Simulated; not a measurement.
# Se4Rh6Bi4, r2SCAN: a self-consistent calculation at fixed positions

Program: an electronic-structure code (development build), plane waves with its own PAW datasets. The cell is a known structure type with other elements put in, then strained and with its atoms displaced. It was generated, and needn't be a real material.

## Input

Lengths are in Å, energies in eV and positions fractional. Keys for the starting density, mixing and convergence are left out.

```yaml
crystal:
  lattice:
    - [5.790667, 4.231812, 0.005725]
    - [5.78765, -4.227677, 0.000439]
    - [-0.069789, -4.233577, -6.103328]
  atoms:
    - { symbol: Se, position: [0.524058, 0.750473, 0.219127] }
    - { symbol: Se, position: [0.039939, 0.707097, 0.789425] }
    - { symbol: Se, position: [0.528901, 0.195556, 0.861267] }
    - { symbol: Se, position: [0.899381, 0.31013, 0.199934] }
    - { symbol: Rh, position: [0.988057, 0.011096, 0.499414] }
    - { symbol: Rh, position: [0.474972, 0.509433, 0.511983] }
    - { symbol: Bi, position: [0.525859, 0.186921, 0.319644] }
    - { symbol: Bi, position: [0.49213, 0.766604, 0.673721] }
    - { symbol: Rh, position: [0.263822, 0.976118, 0.270721] }
    - { symbol: Rh, position: [0.729273, 0.019866, 0.740999] }
    - { symbol: Bi, position: [0.019541, 0.253597, 0.762038] }
    - { symbol: Bi, position: [0.991753, 0.728792, 0.277811] }
    - { symbol: Rh, position: [0.834469, 0.701864, 0.521622] }
    - { symbol: Rh, position: [0.274122, 0.277301, 0.526087] }
kpoints:
  mp_grid: { grid: [3, 3, 3], shift: [0.0, 0.0, 0.0] }
magnetization:
  spin_polarized: false
scf:
  occupations: { method: fermi_dirac, width: 0.043 }
  lower_state_search: "off"
hamiltonian:
  pseudopotentials: { kind: paw }
  xc: r2scan
basis:
  ecutwfc: 500
```

## Result

- Free energy: -110048.9313 eV per cell, -7860.6379 eV per atom (its zero depends on the PAW datasets)
- Energy extrapolated to zero smearing: -110048.9100 eV per cell
- Valence electrons: 226
- k-points at the start of the run: 14
- Spin: not polarised

Electrons near each atom are the smooth valence density's integral over a sphere (radii in Å: Se 1.40, Rh 1.40, Bi 1.40). The spheres may overlap, only waves up to 11 Å⁻¹ are summed, and the values aren't ionic charges.

| Atom | Electrons |
|---|---|
| Se 1 | 15.29 |
| Se 2 | 15.77 |
| Se 3 | 15.40 |
| Se 4 | 15.14 |
| Rh 5 | 16.57 |
| Rh 6 | 16.44 |
| Bi 7 | 12.90 |
| Bi 8 | 12.99 |
| Rh 9 | 16.52 |
| Rh 10 | 16.57 |
| Bi 11 | 12.76 |
| Bi 12 | 12.92 |
| Rh 13 | 17.08 |
| Rh 14 | 16.49 |

Long-wave Fourier components of the smooth valence density, as its integral over the cell times exp(-iG·r), in electrons:

| h k l | d, Å | Re | Im |
|---|---|---|---|
| 0 0 1 | 6.101 | -55.0 | 2.72 |
| 1 0 -1 | 5.982 | 12.4 | 2.61 |
| 0 1 0 | 5.974 | 22.5 | 1.89 |
| 0 1 1 | 5.944 | 8.25 | -9.07 |
| 1 0 0 | 5.941 | -0.53 | 6.90 |
| 1 1 0 | 5.789 | -6.70 | 9.65 |
| 1 -1 -1 | 4.230 | -28.9 | -5.01 |
| 1 1 -1 | 4.224 | 34.8 | 0.01 |
| 1 1 1 | 4.175 | -35.8 | -9.27 |
| 1 0 -2 | 3.507 | -10.2 | -6.11 |
| 0 1 -1 | 3.503 | -2.51 | -9.20 |
| 0 1 2 | 3.485 | -10.1 | 1.74 |
| 1 0 1 | 3.483 | -11.2 | 9.69 |
| 1 -1 -2 | 3.478 | 24.0 | 4.05 |

This state isn't known to be the ground state.
